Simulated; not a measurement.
# O4Ni3, LDA: a self-consistent calculation at fixed positions

Program: an electronic-structure code (development build), plane waves with its own PAW datasets. The cell is a known structure type with other elements put in, at an estimated volume. It was generated, and needn't be a real material.

## Input

Lengths are in Å, energies in eV and positions fractional. Keys for the starting density, mixing and convergence are left out.

```yaml
crystal:
  lattice:
    - [-2.952625, 2.952625, 2.952625]
    - [2.952625, -2.952625, 2.952625]
    - [2.952625, 2.952625, -2.952625]
  atoms:
    - { symbol: O, position: [0.5, 0.5, 0.5] }
    - { symbol: O, position: [0.0, 0.0, 0.5] }
    - { symbol: O, position: [0.5, 0.0, 0.0] }
    - { symbol: O, position: [0.0, 0.5, 0.0] }
    - { symbol: Ni, position: [0.0, 0.5, 0.5] }
    - { symbol: Ni, position: [0.5, 0.0, 0.5] }
    - { symbol: Ni, position: [0.5, 0.5, 0.0] }
kpoints:
  mp_grid: { grid: [4, 4, 4], shift: [0.0, 0.0, 0.0] }
magnetization:
  spin_polarized: false
scf:
  occupations: { method: fermi_dirac }
  lower_state_search: "off"
hamiltonian:
  pseudopotentials: { kind: paw }
  xc: lda
basis:
  ecutwfc: 420
```

## Result

- Free energy: -19522.0998 eV per cell, -2788.8714 eV per atom (its zero depends on the PAW datasets)
- Energy extrapolated to zero smearing: -19521.8077 eV per cell
- Valence electrons: 78
- k-points at the start of the run: 8
- Spin: not polarised

Electrons near each atom are the smooth valence density's integral over a sphere (radii in Å: O 0.95, Ni 1.38). The spheres may overlap, only waves up to 11 Å⁻¹ are summed, and the values aren't ionic charges.

| Atom | Electrons |
|---|---|
| O 1 | 5.25 |
| O 2 | 5.25 |
| O 3 | 5.25 |
| O 4 | 5.25 |
| Ni 5 | 16.72 |
| Ni 6 | 16.72 |
| Ni 7 | 16.72 |

Long-wave Fourier components of the smooth valence density, as its integral over the cell times exp(-iG·r), in electrons:

| h k l | d, Å | Re | Im |
|---|---|---|---|
| 0 0 1 | 4.176 | -15.1 | 0.00 |
| 0 1 0 | 4.176 | -15.1 | 0.00 |
| 0 1 -1 | 4.176 | -15.1 | 0.00 |
| 1 0 0 | 4.176 | -15.1 | 0.00 |
| 1 0 -1 | 4.176 | -15.1 | 0.00 |
| 1 -1 0 | 4.176 | -15.1 | 0.00 |
| 1 1 -1 | 2.953 | 22.9 | 0.00 |
| 1 -1 1 | 2.953 | 22.9 | 0.00 |
| 1 -1 -1 | 2.953 | 22.9 | 0.00 |
| 0 1 1 | 2.411 | -11.9 | 0.00 |
| 0 1 -2 | 2.411 | -11.9 | 0.00 |
| 0 2 -1 | 2.411 | -11.9 | 0.00 |
| 1 0 1 | 2.411 | -11.9 | 0.00 |
| 1 0 -2 | 2.411 | -11.9 | 0.00 |

This state isn't known to be the ground state.
